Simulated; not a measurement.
# Cd4Te4, LDA: a self-consistent calculation at fixed positions

Program: an electronic-structure code (development build), plane waves with its own PAW datasets. The cell is a known structure type with other elements put in, at an estimated volume. It was generated, and needn't be a real material.

## Input

Lengths are in Å, energies in eV and positions fractional. Keys for the starting density, mixing and convergence are left out.

```yaml
crystal:
  lattice:
    - [6.814146, 0.0, 0.0]
    - [0.0, 6.135634, 0.0]
    - [0.0, 0.0, 5.794008]
  atoms:
    - { symbol: Cd, position: [0.255, 0.0096, 0.25] }
    - { symbol: Cd, position: [0.745, 0.9904, 0.75] }
    - { symbol: Cd, position: [0.255, 0.4904, 0.75] }
    - { symbol: Cd, position: [0.745, 0.5096, 0.25] }
    - { symbol: Te, position: [0.8593, 0.0628, 0.25] }
    - { symbol: Te, position: [0.1407, 0.9372, 0.75] }
    - { symbol: Te, position: [0.8593, 0.4372, 0.75] }
    - { symbol: Te, position: [0.1407, 0.5628, 0.25] }
kpoints:
  mp_grid: { grid: [3, 3, 3], shift: [0.5, 0.0, 0.0] }
magnetization:
  spin_polarized: false
scf:
  occupations: { method: fermi_dirac }
  lower_state_search: "off"
hamiltonian:
  pseudopotentials: { kind: paw }
  xc: lda
basis:
  ecutwfc: 420
```

## Result

- Free energy: -59778.0765 eV per cell, -7472.2596 eV per atom (its zero depends on the PAW datasets)
- Energy extrapolated to zero smearing: -59777.9989 eV per cell
- Valence electrons: 144
- k-points at the start of the run: 8
- Spin: not polarised

Electrons near each atom are the smooth valence density's integral over a sphere (radii in Å: Cd 1.40, Te 1.40). The spheres may overlap, only waves up to 11 Å⁻¹ are summed, and the values aren't ionic charges.

| Atom | Electrons |
|---|---|
| Cd 1 | 18.70 |
| Cd 2 | 18.70 |
| Cd 3 | 18.70 |
| Cd 4 | 18.70 |
| Te 5 | 14.12 |
| Te 6 | 14.12 |
| Te 7 | 14.12 |
| Te 8 | 14.12 |

Long-wave Fourier components of the smooth valence density, as its integral over the cell times exp(-iG·r), in electrons:

| h k l | d, Å | Re | Im |
|---|---|---|---|
| 1 0 0 | 6.814 | 33.7 | 0.00 |
| 1 1 0 | 4.560 | 10.8 | 0.00 |
| 1 -1 0 | 4.560 | -10.8 | 0.00 |
| 1 1 1 | 3.583 | -28.6 | 0.00 |
| 1 1 -1 | 3.583 | 28.6 | 0.00 |
| 1 -1 1 | 3.583 | -28.6 | 0.00 |
| 1 -1 -1 | 3.583 | 28.6 | 0.00 |
| 2 0 0 | 3.407 | -66.3 | 0.00 |
| 0 2 0 | 3.068 | 81.1 | 0.00 |
| 2 1 0 | 2.979 | 14.1 | 0.00 |
| 2 -1 0 | 2.979 | -14.1 | 0.00 |
| 0 0 2 | 2.897 | -88.6 | 0.00 |
| 1 2 0 | 2.797 | 14.3 | 0.00 |
| 1 -2 0 | 2.797 | 14.3 | 0.00 |

This state isn't known to be the ground state.
